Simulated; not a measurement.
# Ni2S2Tl, a composed functional +U: a self-consistent calculation at fixed positions

Program: an electronic-structure code (development build), plane waves with its own PAW datasets. The cell is strained, with displaced atoms. It was generated, and needn't be a real material.

## Input

Lengths are in Å, energies in eV and positions fractional. Keys for the starting density, mixing and convergence are left out.

```yaml
crystal:
  lattice:
    - [-0.009401, 3.768344, 0.004814]
    - [3.817092, -0.009401, 0.005035]
    - [1.895368, 1.871366, -6.376176]
  atoms:
    - { symbol: Ni, position: [0.835592, 0.323937, 0.4959] }
    - { symbol: Ni, position: [0.234197, 0.800743, 0.461024] }
    - { symbol: S, position: [0.435821, 0.375175, 0.279142] }
    - { symbol: S, position: [0.527891, 0.576381, 0.677725] }
    - { symbol: Tl, position: [0.023324, 0.982761, 0.989188] }
kpoints:
  mp_grid: { grid: [5, 5, 3], shift: [0.0, 0.5, 0.0] }
magnetization:
  spin_polarized: false
scf:
  occupations: { method: fermi_dirac, width: 0.0434 }
  lower_state_search: "off"
hamiltonian:
  pseudopotentials: { kind: paw }
  xc: { exchange: r2scan, correlation: pbesol }
  hubbard:
    projectors: all-electron-ortho-atomic
    sites: [{ species: Ni, l: d, u_eff: 4.07 }]
basis:
  ecutwfc: 500
```

## Result

- Free energy: -24986.5129 eV per cell, -4997.3026 eV per atom (its zero depends on the PAW datasets)
- Energy extrapolated to zero smearing: -24986.5003 eV per cell
- Valence electrons: 61
- k-points at the start of the run: 38
- Spin: not polarised

Electrons near each atom are the smooth valence density's integral over a sphere (radii in Å: Ni 1.38, S 1.32, Tl 1.40). The spheres may overlap, only waves up to 11 Å⁻¹ are summed, and the values aren't ionic charges.

| Atom | Electrons |
|---|---|
| Ni 1 | 18.21 |
| Ni 2 | 18.06 |
| S 3 | 5.47 |
| S 4 | 5.76 |
| Tl 5 | 11.16 |

Eigenvalues of the Hubbard occupation matrices (for one spin):

- Ni 1 3d: 0.67 0.92 0.94 0.96 0.97
- Ni 2 3d: 0.68 0.85 0.97 0.97 0.97

Long-wave Fourier components of the smooth valence density, as its integral over the cell times exp(-iG·r), in electrons:

| h k l | d, Å | Re | Im |
|---|---|---|---|
| 0 0 1 | 6.381 | -25.2 | -4.16 |
| 0 1 0 | 3.660 | 0.68 | 0.90 |
| 0 1 1 | 3.654 | 11.3 | -0.51 |
| 1 0 0 | 3.617 | 10.6 | -3.91 |
| 1 0 1 | 3.611 | -3.81 | 0.42 |
| 0 0 2 | 3.191 | 29.2 | 7.02 |
| 0 1 -1 | 2.845 | 9.56 | 0.78 |
| 0 1 2 | 2.837 | 3.00 | 4.44 |
| 1 0 -1 | 2.824 | 3.81 | 0.45 |
| 1 0 2 | 2.817 | 24.1 | 2.27 |
| 1 -1 0 | 2.688 | -14.8 | -6.01 |
| 1 1 1 | 2.675 | -11.8 | 11.5 |
| 1 -1 1 | 2.478 | 25.4 | 5.83 |
| 1 -1 -1 | 2.477 | 29.7 | -0.85 |

This state isn't known to be the ground state.
